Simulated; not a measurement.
# As2SrRu2, r2SCAN: a self-consistent calculation at fixed positions

Program: an electronic-structure code (development build), plane waves with its own PAW datasets. The cell is a known structure type with other elements put in, then strained and with its atoms displaced. It was generated, and needn't be a real material.

## Input

Lengths are in Å, energies in eV and positions fractional. Keys for the starting density, mixing and convergence are left out.

```yaml
crystal:
  lattice:
    - [0.009974, 4.077857, -0.035885]
    - [4.12872, 0.009974, -0.010368]
    - [2.08366, 2.093455, -5.74041]
  atoms:
    - { symbol: As, position: [0.389703, 0.414322, 0.235219] }
    - { symbol: As, position: [0.640265, 0.6231, 0.730687] }
    - { symbol: Sr, position: [0.987611, 0.039796, 0.993185] }
    - { symbol: Ru, position: [0.766226, 0.250865, 0.479772] }
    - { symbol: Ru, position: [0.261656, 0.78494, 0.505251] }
kpoints:
  mp_grid: { grid: [5, 5, 3], shift: [0.0, 0.5, 0.5] }
magnetization:
  spin_polarized: false
scf:
  occupations: { method: methfessel_paxton, width: 0.0115 }
  lower_state_search: "off"
hamiltonian:
  pseudopotentials: { kind: paw }
  xc: r2scan
basis:
  ecutwfc: 500
```

## Result

- Free energy: -25068.8029 eV per cell, -5013.7606 eV per atom (its zero depends on the PAW datasets)
- Energy extrapolated to zero smearing: -25068.8029 eV per cell
- Valence electrons: 72
- k-points at the start of the run: 38
- Spin: not polarised

Electrons near each atom are the smooth valence density's integral over a sphere (radii in Å: As 1.40, Sr 1.40, Ru 1.40). The spheres may overlap, only waves up to 11 Å⁻¹ are summed, and the values aren't ionic charges.

| Atom | Electrons |
|---|---|
| As 1 | 14.37 |
| As 2 | 14.48 |
| Sr 3 | 8.08 |
| Ru 4 | 15.28 |
| Ru 5 | 15.29 |

Long-wave Fourier components of the smooth valence density, as its integral over the cell times exp(-iG·r), in electrons:

| h k l | d, Å | Re | Im |
|---|---|---|---|
| 0 0 1 | 5.717 | -20.3 | -1.01 |
| 0 1 1 | 3.889 | -12.4 | -0.81 |
| 0 1 0 | 3.877 | -9.99 | 0.38 |
| 1 0 1 | 3.862 | -8.69 | 0.47 |
| 1 0 0 | 3.819 | -9.95 | 1.97 |
| 1 1 1 | 2.908 | 5.50 | 0.22 |
| 1 -1 0 | 2.894 | 5.08 | 1.42 |
| 0 0 2 | 2.858 | 3.24 | -2.10 |
| 1 0 2 | 2.809 | 15.3 | 2.35 |
| 0 1 2 | 2.807 | 24.5 | 0.71 |
| 0 1 -1 | 2.793 | 15.1 | -3.78 |
| 1 0 -1 | 2.760 | 15.8 | -2.35 |
| 1 1 2 | 2.609 | 17.2 | -2.06 |
| 1 -1 1 | 2.591 | 22.2 | 2.84 |

This state isn't known to be the ground state.
